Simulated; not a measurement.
# Er2CsSe6Zn2, PBE: a self-consistent calculation at fixed positions

Program: an electronic-structure code (development build), plane waves with its own PAW datasets. The cell is a crystal's, with a point defect. It was generated, and needn't be a real material.

## Input

Lengths are in Å, energies in eV and positions fractional. Keys for the starting density, mixing and convergence are left out.

```yaml
crystal:
  lattice:
    - [4.059634, 0.03024, -0.052836]
    - [1.971725, -7.725565, -0.193746]
    - [0.139354, -0.229736, -11.09902]
  atoms:
    - { symbol: Er, position: [0.007455, 0.99988, 0.015505] }
    - { symbol: Er, position: [0.063134, 0.009429, 0.505204] }
    - { symbol: Cs, position: [0.732402, 0.517996, 0.747872] }
    - { symbol: Se, position: [0.368041, 0.255238, 0.940421] }
    - { symbol: Se, position: [0.638782, 0.741114, 0.463052] }
    - { symbol: Se, position: [0.60908, 0.763967, 0.063082] }
    - { symbol: Se, position: [0.381246, 0.227914, 0.548746] }
    - { symbol: Se, position: [0.059, 0.90761, 0.760042] }
    - { symbol: Se, position: [0.944924, 0.094836, 0.255233] }
    - { symbol: Zn, position: [0.444723, 0.076893, 0.732003] }
    - { symbol: Zn, position: [0.53229, 0.926869, 0.268604] }
kpoints:
  mp_grid: { grid: [5, 3, 2], shift: [0.5, 0.5, 0.0] }
magnetization:
  spin_polarized: false
scf:
  occupations: { method: fermi_dirac }
  lower_state_search: "off"
hamiltonian:
  pseudopotentials: { kind: paw }
  xc: pbe
basis:
  ecutwfc: 420
```

## Result

- Free energy: -69306.7975 eV per cell, -6300.6180 eV per atom (its zero depends on the PAW datasets)
- Energy extrapolated to zero smearing: -69306.2202 eV per cell
- Valence electrons: 173
- k-points at the start of the run: 16
- Spin: not polarised

Electrons near each atom are the smooth valence density's integral over a sphere (radii in Å: Er 1.40, Cs 1.40, Se 1.40, Zn 1.40). The spheres may overlap, only waves up to 11 Å⁻¹ are summed, and the values aren't ionic charges.

| Atom | Electrons |
|---|---|
| Er 1 | 19.96 |
| Er 2 | 20.07 |
| Cs 3 | 6.70 |
| Se 4 | 14.91 |
| Se 5 | 14.91 |
| Se 6 | 14.96 |
| Se 7 | 15.19 |
| Se 8 | 15.14 |
| Se 9 | 15.11 |
| Zn 10 | 11.45 |
| Zn 11 | 11.31 |

Long-wave Fourier components of the smooth valence density, as its integral over the cell times exp(-iG·r), in electrons:

| h k l | d, Å | Re | Im |
|---|---|---|---|
| 0 0 1 | 11.089 | -3.52 | 7.48 |
| 0 1 0 | 7.735 | 80.0 | -0.71 |
| 0 1 1 | 6.475 | 9.39 | -6.45 |
| 0 1 -1 | 6.221 | -13.8 | 8.97 |
| 0 0 2 | 5.544 | 27.1 | -4.53 |
| 0 1 2 | 4.600 | 4.94 | -5.36 |
| 0 1 -2 | 4.418 | -0.17 | 4.21 |
| 1 0 0 | 3.941 | 1.38 | -4.65 |
| 1 1 0 | 3.910 | 0.89 | -15.2 |
| 0 2 0 | 3.867 | 8.97 | -5.07 |
| 1 0 1 | 3.730 | 23.9 | 1.14 |
| 1 1 1 | 3.730 | -9.85 | 5.60 |
| 0 2 1 | 3.701 | -5.96 | 12.7 |
| 1 0 -1 | 3.696 | -17.1 | 4.40 |

This state isn't known to be the ground state.
